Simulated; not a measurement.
# Ba2Au2S4, PBEsol: a self-consistent calculation at fixed positions

Program: an electronic-structure code (development build), plane waves with its own PAW datasets. The cell is a known structure type with other elements put in, then strained and with its atoms displaced. It was generated, and needn't be a real material.

## Input

Lengths are in Å, energies in eV and positions fractional. Keys for the starting density, mixing and convergence are left out.

```yaml
crystal:
  lattice:
    - [4.473531, 0.147556, -0.167172]
    - [0.166043, 4.855414, 0.008606]
    - [-0.370509, 0.016951, 9.936166]
  atoms:
    - { symbol: Ba, position: [0.257538, 0.772254, 0.34177] }
    - { symbol: Ba, position: [0.689521, 0.321589, 0.652279] }
    - { symbol: Au, position: [0.720376, 0.262276, 0.072096] }
    - { symbol: Au, position: [0.282013, 0.737388, 0.914922] }
    - { symbol: S, position: [0.736005, 0.728653, 0.063074] }
    - { symbol: S, position: [0.303469, 0.230884, 0.961817] }
    - { symbol: S, position: [0.780989, 0.25388, 0.331457] }
    - { symbol: S, position: [0.305479, 0.729725, 0.655364] }
kpoints:
  mp_grid: { grid: [4, 4, 2], shift: [0.0, 0.0, 0.5] }
magnetization:
  spin_polarized: false
scf:
  occupations: { method: fermi_dirac }
  lower_state_search: "off"
hamiltonian:
  pseudopotentials: { kind: paw }
  xc: pbesol
basis:
  ecutwfc: 420
```

## Result

- Free energy: -41284.6303 eV per cell, -5160.5788 eV per atom (its zero depends on the PAW datasets)
- Energy extrapolated to zero smearing: -41284.5799 eV per cell
- Valence electrons: 82
- k-points at the start of the run: 16
- Spin: not polarised

Electrons near each atom are the smooth valence density's integral over a sphere (radii in Å: Ba 1.40, Au 1.40, S 1.32). The spheres may overlap, only waves up to 11 Å⁻¹ are summed, and the values aren't ionic charges.

| Atom | Electrons |
|---|---|
| Ba 1 | 7.33 |
| Ba 2 | 7.44 |
| Au 3 | 18.18 |
| Au 4 | 17.88 |
| S 5 | 5.43 |
| S 6 | 5.64 |
| S 7 | 5.27 |
| S 8 | 5.39 |

Long-wave Fourier components of the smooth valence density, as its integral over the cell times exp(-iG·r), in electrons:

| h k l | d, Å | Re | Im |
|---|---|---|---|
| 0 0 1 | 9.915 | 26.6 | 0.04 |
| 0 0 2 | 4.958 | 15.5 | -0.18 |
| 0 1 0 | 4.847 | -5.03 | 0.56 |
| 1 0 0 | 4.457 | -10.6 | 0.02 |
| 0 1 1 | 4.367 | -10.5 | -3.94 |
| 0 1 -1 | 4.342 | 9.05 | 1.71 |
| 1 0 -1 | 4.184 | -18.7 | 4.57 |
| 1 0 1 | 3.956 | 8.86 | -2.82 |
| 0 1 2 | 3.478 | -20.0 | 0.76 |
| 0 1 -2 | 3.453 | 19.0 | -5.28 |
| 1 0 -2 | 3.445 | -29.8 | -1.12 |
| 1 1 0 | 3.397 | 34.1 | -2.65 |
| 0 0 3 | 3.305 | 19.8 | 0.81 |
| 1 1 -1 | 3.266 | 8.17 | 0.00 |

This state isn't known to be the ground state.
